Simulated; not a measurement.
# Cu2Ge8Ti4, PBE: a self-consistent calculation at fixed positions

Program: an electronic-structure code (development build), plane waves with its own PAW datasets. The cell is a known structure type with other elements put in, then strained and with its atoms displaced. It was generated, and needn't be a real material.

## Input

Lengths are in Å, energies in eV and positions fractional. Keys for the starting density, mixing and convergence are left out.

```yaml
crystal:
  lattice:
    - [3.611793, 0.004001, 0.010016]
    - [1.788362, -15.835843, 0.055199]
    - [-0.009992, 0.011425, -3.610976]
  atoms:
    - { symbol: Cu, position: [0.77833, 0.484054, 0.727242] }
    - { symbol: Cu, position: [0.235339, 0.490567, 0.223571] }
    - { symbol: Ge, position: [0.436697, 0.051567, 0.771732] }
    - { symbol: Ge, position: [0.560995, 0.956603, 0.239771] }
    - { symbol: Ge, position: [0.177867, 0.597521, 0.79454] }
    - { symbol: Ge, position: [0.784809, 0.403837, 0.269652] }
    - { symbol: Ge, position: [0.937559, 0.23573, 0.752763] }
    - { symbol: Ge, position: [0.159822, 0.77327, 0.309109] }
    - { symbol: Ge, position: [0.614968, 0.780714, 0.727331] }
    - { symbol: Ge, position: [0.381504, 0.226666, 0.243356] }
    - { symbol: Ti, position: [0.360617, 0.362208, 0.750361] }
    - { symbol: Ti, position: [0.733246, 0.652539, 0.200327] }
    - { symbol: Ti, position: [0.079291, 0.882125, 0.764541] }
    - { symbol: Ti, position: [0.966447, 0.101321, 0.328703] }
kpoints:
  mp_grid: { grid: [5, 2, 5], shift: [0.0, 0.5, 0.5] }
magnetization:
  spin_polarized: false
scf:
  occupations: { method: fermi_dirac }
  lower_state_search: "off"
hamiltonian:
  pseudopotentials: { kind: paw }
  xc: pbe
basis:
  ecutwfc: 420
```

## Result

- Free energy: -57609.3022 eV per cell, -4114.9502 eV per atom (its zero depends on the PAW datasets)
- Energy extrapolated to zero smearing: -57609.2092 eV per cell
- Valence electrons: 198
- k-points at the start of the run: 25
- Spin: not polarised

Electrons near each atom are the smooth valence density's integral over a sphere (radii in Å: Cu 1.40, Ge 1.40, Ti 1.40). The spheres may overlap, only waves up to 11 Å⁻¹ are summed, and the values aren't ionic charges.

| Atom | Electrons |
|---|---|
| Cu 1 | 19.33 |
| Cu 2 | 19.20 |
| Ge 3 | 13.32 |
| Ge 4 | 13.23 |
| Ge 5 | 13.32 |
| Ge 6 | 13.82 |
| Ge 7 | 13.28 |
| Ge 8 | 13.53 |
| Ge 9 | 13.57 |
| Ge 10 | 13.28 |
| Ti 11 | 11.20 |
| Ti 12 | 11.13 |
| Ti 13 | 11.22 |
| Ti 14 | 11.07 |

Long-wave Fourier components of the smooth valence density, as its integral over the cell times exp(-iG·r), in electrons:

| h k l | d, Å | Re | Im |
|---|---|---|---|
| 0 1 0 | 15.838 | -22.1 | -2.15 |
| 0 2 0 | 7.919 | 15.1 | 8.13 |
| 0 3 0 | 5.279 | -23.6 | -12.0 |
| 0 4 0 | 3.959 | 27.4 | 5.18 |
| 0 0 1 | 3.611 | -1.27 | 1.71 |
| 1 0 0 | 3.589 | 0.56 | -4.94 |
| 1 1 0 | 3.588 | -13.1 | -2.67 |
| 0 1 -1 | 3.525 | -1.95 | 1.82 |
| 0 1 1 | 3.516 | -7.10 | 0.73 |
| 1 -1 0 | 3.420 | -14.3 | -3.98 |
| 1 2 0 | 3.415 | -11.9 | -2.91 |
| 0 2 -1 | 3.293 | 7.49 | -2.56 |
| 0 2 1 | 3.278 | 2.55 | -5.87 |
| 0 5 0 | 3.167 | 8.11 | -19.8 |

This state isn't known to be the ground state.
